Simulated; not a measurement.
# Si4Pt4Th2, a composed functional: a self-consistent calculation at fixed positions

Program: an electronic-structure code (development build), plane waves with its own PAW datasets. The cell is a crystal's, with a point defect. It was generated, and needn't be a real material.

## Input

Lengths are in Å, energies in eV and positions fractional. Keys for the starting density, mixing and convergence are left out.

```yaml
crystal:
  lattice:
    - [-2.129632, 2.16775, 5.082272]
    - [4.370955, 0.053596, 0.025265]
    - [2.236824, 6.438249, -5.007388]
  atoms:
    - { symbol: Si, position: [0.024731, 0.342874, 0.308007] }
    - { symbol: Pt, position: [0.538386, 0.379991, 0.802181] }
    - { symbol: Si, position: [0.440773, 0.634295, 0.202358] }
    - { symbol: Si, position: [0.913236, 0.623887, 0.681165] }
    - { symbol: Pt, position: [0.130733, 0.258132, 0.629051] }
    - { symbol: Si, position: [0.612286, 0.225228, 0.1358] }
    - { symbol: Pt, position: [0.357674, 0.757354, 0.887911] }
    - { symbol: Pt, position: [0.881956, 0.755564, 0.375942] }
    - { symbol: Th, position: [0.020109, 0.002987, 0.993135] }
    - { symbol: Th, position: [0.507033, 0.005925, 0.485828] }
kpoints:
  mp_grid: { grid: [4, 5, 3], shift: [0.0, 0.5, 0.0] }
magnetization:
  spin_polarized: false
scf:
  occupations: { method: fermi_dirac }
  lower_state_search: "off"
hamiltonian:
  pseudopotentials: { kind: paw }
  xc: { exchange: r2scan, correlation: pbe }
basis:
  ecutwfc: 500
```

## Result

- Free energy: -79187.1906 eV per cell, -7918.7191 eV per atom (its zero depends on the PAW datasets)
- Energy extrapolated to zero smearing: -79187.0976 eV per cell
- Valence electrons: 112
- k-points at the start of the run: 31
- Spin: not polarised

Electrons near each atom are the smooth valence density's integral over a sphere (radii in Å: Si 1.40, Pt 1.40, Th 1.40). The spheres may overlap, only waves up to 11 Å⁻¹ are summed, and the values aren't ionic charges.

| Atom | Electrons |
|---|---|
| Si 1 | 3.69 |
| Pt 2 | 17.35 |
| Si 3 | 3.62 |
| Si 4 | 3.59 |
| Pt 5 | 17.27 |
| Si 6 | 3.48 |
| Pt 7 | 17.19 |
| Pt 8 | 17.27 |
| Th 9 | 8.42 |
| Th 10 | 8.44 |

Long-wave Fourier components of the smooth valence density, as its integral over the cell times exp(-iG·r), in electrons:

| h k l | d, Å | Re | Im |
|---|---|---|---|
| 0 0 1 | 7.873 | -4.66 | 20.7 |
| 1 0 0 | 5.363 | -2.40 | -8.04 |
| 1 0 -1 | 5.075 | -33.2 | 7.43 |
| 0 1 0 | 4.030 | -0.87 | 3.21 |
| 1 -1 -1 | 3.997 | -3.53 | 0.06 |
| 1 0 1 | 3.985 | 1.39 | -22.1 |
| 0 0 2 | 3.937 | -1.85 | 19.8 |
| 0 1 1 | 3.876 | 14.4 | -2.94 |
| 1 -1 0 | 3.788 | 12.8 | -3.35 |
| 1 0 -2 | 3.648 | 15.9 | 9.05 |
| 1 -1 -2 | 3.376 | -21.0 | 12.4 |
| 0 1 -1 | 3.355 | -16.8 | 14.1 |
| 0 1 2 | 3.104 | -12.1 | 6.09 |
| 1 -1 1 | 3.029 | -12.7 | 2.64 |

This state isn't known to be the ground state.
